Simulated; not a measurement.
# OH2, r2SCAN: a self-consistent calculation at fixed positions

Program: an electronic-structure code (development build), plane waves with its own PAW datasets. The system is an isolated atom, molecule or cluster in a periodic box.

## Input

Lengths are in Å, energies in eV and positions fractional. Keys for the starting density, mixing and convergence are left out.

```yaml
crystal:
  lattice:
    - [9.345127, 0.0, 0.0]
    - [0.0, 9.535834, 0.0]
    - [0.0, 0.0, 9.998306]
  atoms:
    - { symbol: O, position: [0.531938159, 0.541298937, 0.484588725] }
    - { symbol: H, position: [0.468061841, 0.540103909, 0.562516171] }
    - { symbol: H, position: [0.510618248, 0.458701063, 0.437483829] }
kpoints:
  mp_grid: { grid: [1, 1, 1], shift: [0.0, 0.0, 0.0] }
magnetization:
  spin_polarized: false
scf:
  occupations: { method: fermi_dirac }
  lower_state_search: "off"
hamiltonian:
  pseudopotentials: { kind: paw }
  xc: r2scan
basis:
  ecutwfc: 500
```

## Result

- Free energy: -600.3486 eV per cell, -200.1162 eV per atom (its zero depends on the PAW datasets)
- Energy extrapolated to zero smearing: -600.3486 eV per cell
- Valence electrons: 8
- k-points at the start of the run: 1
- Spin: not polarised

Electrons near each atom are the smooth valence density's integral over a sphere (radii in Å: O 0.95, H 0.66). The spheres may overlap, only waves up to 11 Å⁻¹ are summed, and the values aren't ionic charges.

| Atom | Electrons |
|---|---|
| O 1 | 5.99 |
| H 2 | 1.02 |
| H 3 | 1.13 |

Long-wave Fourier components of the smooth valence density, as its integral over the cell times exp(-iG·r), in electrons:

| h k l | d, Å | Re | Im |
|---|---|---|---|
| 0 0 1 | 9.998 | -7.60 | -0.62 |
| 0 1 0 | 9.536 | -7.44 | 1.64 |
| 1 0 0 | 9.345 | -7.53 | 1.18 |
| 0 1 1 | 6.901 | 7.14 | -1.00 |
| 0 1 -1 | 6.901 | 7.01 | -2.14 |
| 1 0 1 | 6.827 | 7.31 | -0.56 |
| 1 0 -1 | 6.827 | 7.01 | -1.73 |
| 1 1 0 | 6.674 | 6.74 | -2.64 |
| 1 -1 0 | 6.674 | 7.27 | 0.43 |
| 1 1 1 | 5.551 | -6.61 | 2.03 |
| 1 1 -1 | 5.551 | -6.21 | 3.05 |
| 1 -1 1 | 5.551 | -7.00 | -0.99 |
| 1 -1 -1 | 5.551 | -6.84 | 0.17 |
| 0 0 2 | 4.999 | 6.56 | 1.11 |

This state isn't known to be the ground state.
